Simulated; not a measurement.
# F6KCuCs2, LDA +U: a self-consistent calculation at fixed positions

Program: an electronic-structure code (development build), plane waves with its own PAW datasets. The cell is a known structure type with other elements put in, at an estimated volume. It was generated, and needn't be a real material.

## Input

Lengths are in Å, energies in eV and positions fractional. Keys for the starting density, mixing and convergence are left out.

```yaml
crystal:
  lattice:
    - [0.0, 4.60826152, 4.60826152]
    - [4.60826152, 0.0, 4.60826152]
    - [4.60826152, 4.60826152, 0.0]
  atoms:
    - { symbol: F, position: [0.77, 0.23, 0.23] }
    - { symbol: F, position: [0.23, 0.77, 0.23] }
    - { symbol: F, position: [0.23, 0.77, 0.77] }
    - { symbol: F, position: [0.77, 0.23, 0.77] }
    - { symbol: F, position: [0.23, 0.23, 0.77] }
    - { symbol: F, position: [0.77, 0.77, 0.23] }
    - { symbol: K, position: [0.5, 0.5, 0.5] }
    - { symbol: Cu, position: [0.0, 0.0, 0.0] }
    - { symbol: Cs, position: [0.25, 0.25, 0.25] }
    - { symbol: Cs, position: [0.75, 0.75, 0.75] }
kpoints:
  mp_grid: { grid: [4, 4, 4], shift: [0.0, 0.0, 0.0] }
magnetization:
  spin_polarized: true
scf:
  occupations: { method: fermi_dirac }
hamiltonian:
  pseudopotentials: { kind: paw }
  xc: lda
  hubbard:
    projectors: all-electron-ortho-atomic
    sites:
      - { species: Cu, l: d, u_eff: 3.31 }
      - { species: F, l: p, u_eff: 0.0 }
    v: [{ species: [Cu, F], l: [d, p], v: 0.8, r_cut: 2.544 }]
basis:
  ecutwfc: 420
```

## Result

- Free energy: -23828.6724 eV per cell, -2382.8672 eV per atom (its zero depends on the PAW datasets)
- Energy extrapolated to zero smearing: -23828.6698 eV per cell
- Valence electrons: 88
- k-points at the start of the run: 8
- Spin: collinear
- Total spin moment of the cell: about 2.0 μB

Electrons near each atom are the smooth valence density's integral over a sphere (radii in Å: F 0.96, K 1.40, Cu 1.40, Cs 1.40). The spheres may overlap, only waves up to 11 Å⁻¹ are summed, and the values aren't ionic charges. The spin moments are the program's own, from other spheres that don't overlap.

| Atom | Electrons | Spin moment, μB |
|---|---|---|
| F 1 | 6.59 | 0.17 |
| F 2 | 6.59 | 0.17 |
| F 3 | 6.59 | 0.17 |
| F 4 | 6.59 | 0.17 |
| F 5 | 6.59 | 0.17 |
| F 6 | 6.59 | 0.17 |
| K 7 | 7.89 | 0.02 |
| Cu 8 | 18.19 | 0.94 |
| Cs 9 | 6.63 | 0.00 |
| Cs 10 | 6.63 | 0.00 |

Long-wave Fourier components of the smooth valence density, as its integral over the cell times exp(-iG·r), in electrons:

| h k l | d, Å | Re | Im |
|---|---|---|---|
| 0 0 1 | 5.321 | 14.7 | 0.00 |
| 0 1 0 | 5.321 | 14.7 | 0.00 |
| 1 0 0 | 5.321 | 14.7 | 0.00 |
| 1 1 1 | 5.321 | 14.7 | 0.00 |
| 0 1 1 | 4.608 | 25.5 | 0.00 |
| 1 0 1 | 4.608 | 25.5 | 0.00 |
| 1 1 0 | 4.608 | 25.5 | 0.00 |
| 1 2 1 | 3.259 | 16.4 | 0.00 |
| 2 1 1 | 3.259 | 16.4 | 0.00 |
| 0 1 -1 | 3.259 | 16.4 | 0.00 |
| 1 0 -1 | 3.259 | 16.4 | 0.00 |
| 1 1 2 | 3.259 | 16.4 | 0.00 |
| 1 -1 0 | 3.259 | 16.4 | 0.00 |
| 0 1 2 | 2.779 | 7.83 | 0.00 |

This state isn't known to be the ground state.
